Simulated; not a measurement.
# O8Sn2Hg4, a composed functional: a self-consistent calculation at fixed positions

Program: an electronic-structure code (development build), plane waves with its own PAW datasets. The cell is disordered. It was generated, and needn't be a real material.

## Input

Lengths are in Å, energies in eV and positions fractional. Keys for the starting density, mixing and convergence are left out.

```yaml
crystal:
  lattice:
    - [5.856012, 0.899013, 1.20696]
    - [-0.246104, 5.657612, 0.977412]
    - [-0.825138, 0.246103, 6.62939]
  atoms:
    - { symbol: O, position: [0.930555, 0.047473, 0.146968] }
    - { symbol: O, position: [0.775958, 0.361566, 0.99051] }
    - { symbol: O, position: [0.161366, 0.26124, 0.206929] }
    - { symbol: O, position: [0.181701, 0.415808, 0.452279] }
    - { symbol: O, position: [0.455488, 0.805735, 0.620506] }
    - { symbol: O, position: [0.177273, 0.154392, 0.871441] }
    - { symbol: O, position: [0.744854, 0.641835, 0.748104] }
    - { symbol: O, position: [0.452174, 0.483749, 0.059373] }
    - { symbol: Sn, position: [0.603069, 0.034614, 0.869182] }
    - { symbol: Sn, position: [0.329691, 0.818876, 0.260755] }
    - { symbol: Hg, position: [0.580628, 0.235153, 0.39972] }
    - { symbol: Hg, position: [0.019808, 0.027361, 0.579361] }
    - { symbol: Hg, position: [0.060464, 0.653452, 0.964483] }
    - { symbol: Hg, position: [0.814414, 0.669372, 0.369518] }
kpoints:
  mp_grid: { grid: [3, 3, 3], shift: [0.0, 0.0, 0.0] }
magnetization:
  spin_polarized: false
scf:
  occupations: { method: tetrahedron }
  lower_state_search: "off"
hamiltonian:
  pseudopotentials: { kind: paw }
  xc:
    exchange: { pbe: { weight: 1.0, kappa: 0.927, mu: 0.2419 } }
    correlation: { pbe: { weight: 1.0, beta: 0.0642 } }
basis:
  ecutwfc: 420
```

## Result

- Free energy: -72048.2061 eV per cell, -5146.3004 eV per atom (its zero depends on the PAW datasets)
- Valence electrons: 156
- k-points at the start of the run: 14
- Spin: not polarised

Electrons near each atom are the smooth valence density's integral over a sphere (radii in Å: O 0.95, Sn 1.40, Hg 1.40). The spheres may overlap, only waves up to 11 Å⁻¹ are summed, and the values aren't ionic charges.

| Atom | Electrons |
|---|---|
| O 1 | 5.31 |
| O 2 | 5.24 |
| O 3 | 5.26 |
| O 4 | 5.35 |
| O 5 | 5.35 |
| O 6 | 5.30 |
| O 7 | 5.31 |
| O 8 | 5.32 |
| Sn 9 | 11.90 |
| Sn 10 | 11.97 |
| Hg 11 | 18.43 |
| Hg 12 | 18.44 |
| Hg 13 | 18.37 |
| Hg 14 | 18.46 |

Long-wave Fourier components of the smooth valence density, as its integral over the cell times exp(-iG·r), in electrons:

| h k l | d, Å | Re | Im |
|---|---|---|---|
| 0 0 1 | 6.525 | -7.34 | -13.9 |
| 1 0 0 | 5.978 | 12.9 | 8.01 |
| 0 1 0 | 5.575 | 9.02 | 7.26 |
| 0 1 1 | 4.735 | -13.0 | 18.7 |
| 1 0 1 | 4.537 | 3.30 | -3.11 |
| 1 1 0 | 4.356 | -0.76 | 9.26 |
| 1 0 -1 | 4.289 | 6.81 | -15.0 |
| 1 1 1 | 4.009 | -0.94 | 6.55 |
| 0 1 -1 | 3.871 | -10.1 | -7.12 |
| 1 -1 0 | 3.845 | -0.36 | -16.5 |
| 1 -1 -1 | 3.472 | -11.7 | 2.32 |
| 1 1 -1 | 3.331 | -5.35 | 10.8 |
| 0 0 2 | 3.263 | 15.2 | 23.3 |
| 1 -1 1 | 3.174 | -25.4 | 6.09 |

This state isn't known to be the ground state.
